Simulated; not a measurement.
# Fe4Ta2, r2SCAN: a self-consistent calculation at fixed positions

Program: an electronic-structure code (development build), plane waves with its own PAW datasets. The cell is a known structure type with other elements put in, then strained and with its atoms displaced. It was generated, and needn't be a real material.

## Input

Lengths are in Å, energies in eV and positions fractional. Keys for the starting density, mixing and convergence are left out.

```yaml
crystal:
  lattice:
    - [0.018607, 3.440393, 3.340029]
    - [3.519019, -0.014546, 3.373183]
    - [3.511893, 3.46642, -0.007419]
  atoms:
    - { symbol: Fe, position: [0.585385, 0.604136, 0.692218] }
    - { symbol: Fe, position: [0.212945, 0.588513, 0.631166] }
    - { symbol: Fe, position: [0.616467, 0.564377, 0.172953] }
    - { symbol: Fe, position: [0.618761, 0.107658, 0.680175] }
    - { symbol: Ta, position: [0.936318, 0.024964, 0.098072] }
    - { symbol: Ta, position: [0.201342, 0.351391, 0.203376] }
kpoints:
  mp_grid: { grid: [5, 5, 5], shift: [0.0, 0.0, 0.0] }
magnetization:
  spin_polarized: false
scf:
  occupations: { method: fermi_dirac }
  lower_state_search: "off"
hamiltonian:
  pseudopotentials: { kind: paw }
  xc: r2scan
basis:
  ecutwfc: 500
```

## Result

- Free energy: -37828.2249 eV per cell, -6304.7041 eV per atom (its zero depends on the PAW datasets)
- Energy extrapolated to zero smearing: -37828.0835 eV per cell
- Valence electrons: 90
- k-points at the start of the run: 63
- Spin: not polarised

Electrons near each atom are the smooth valence density's integral over a sphere (radii in Å: Fe 1.40, Ta 1.40). The spheres may overlap, only waves up to 11 Å⁻¹ are summed, and the values aren't ionic charges.

| Atom | Electrons |
|---|---|
| Fe 1 | 16.63 |
| Fe 2 | 16.74 |
| Fe 3 | 16.56 |
| Fe 4 | 16.22 |
| Ta 5 | 11.25 |
| Ta 6 | 11.46 |

Long-wave Fourier components of the smooth valence density, as its integral over the cell times exp(-iG·r), in electrons:

| h k l | d, Å | Re | Im |
|---|---|---|---|
| 0 1 0 | 3.995 | -20.1 | 3.51 |
| 0 0 1 | 3.983 | -3.46 | 8.89 |
| 1 1 1 | 3.971 | -12.8 | -8.75 |
| 1 0 0 | 3.943 | -17.1 | 6.78 |
| 0 1 1 | 3.506 | -1.08 | -2.44 |
| 1 0 1 | 3.461 | 5.22 | -7.74 |
| 1 1 0 | 3.360 | 12.0 | 5.49 |
| 1 1 2 | 2.467 | 6.43 | -5.83 |
| 1 -1 0 | 2.459 | 9.44 | 12.4 |
| 1 2 1 | 2.435 | 6.63 | -1.94 |
| 0 1 -1 | 2.425 | 8.55 | -4.58 |
| 1 0 -1 | 2.417 | 6.33 | 15.5 |
| 2 1 1 | 2.396 | 13.1 | 7.46 |
| 0 2 1 | 2.108 | 19.8 | 9.52 |

This state isn't known to be the ground state.
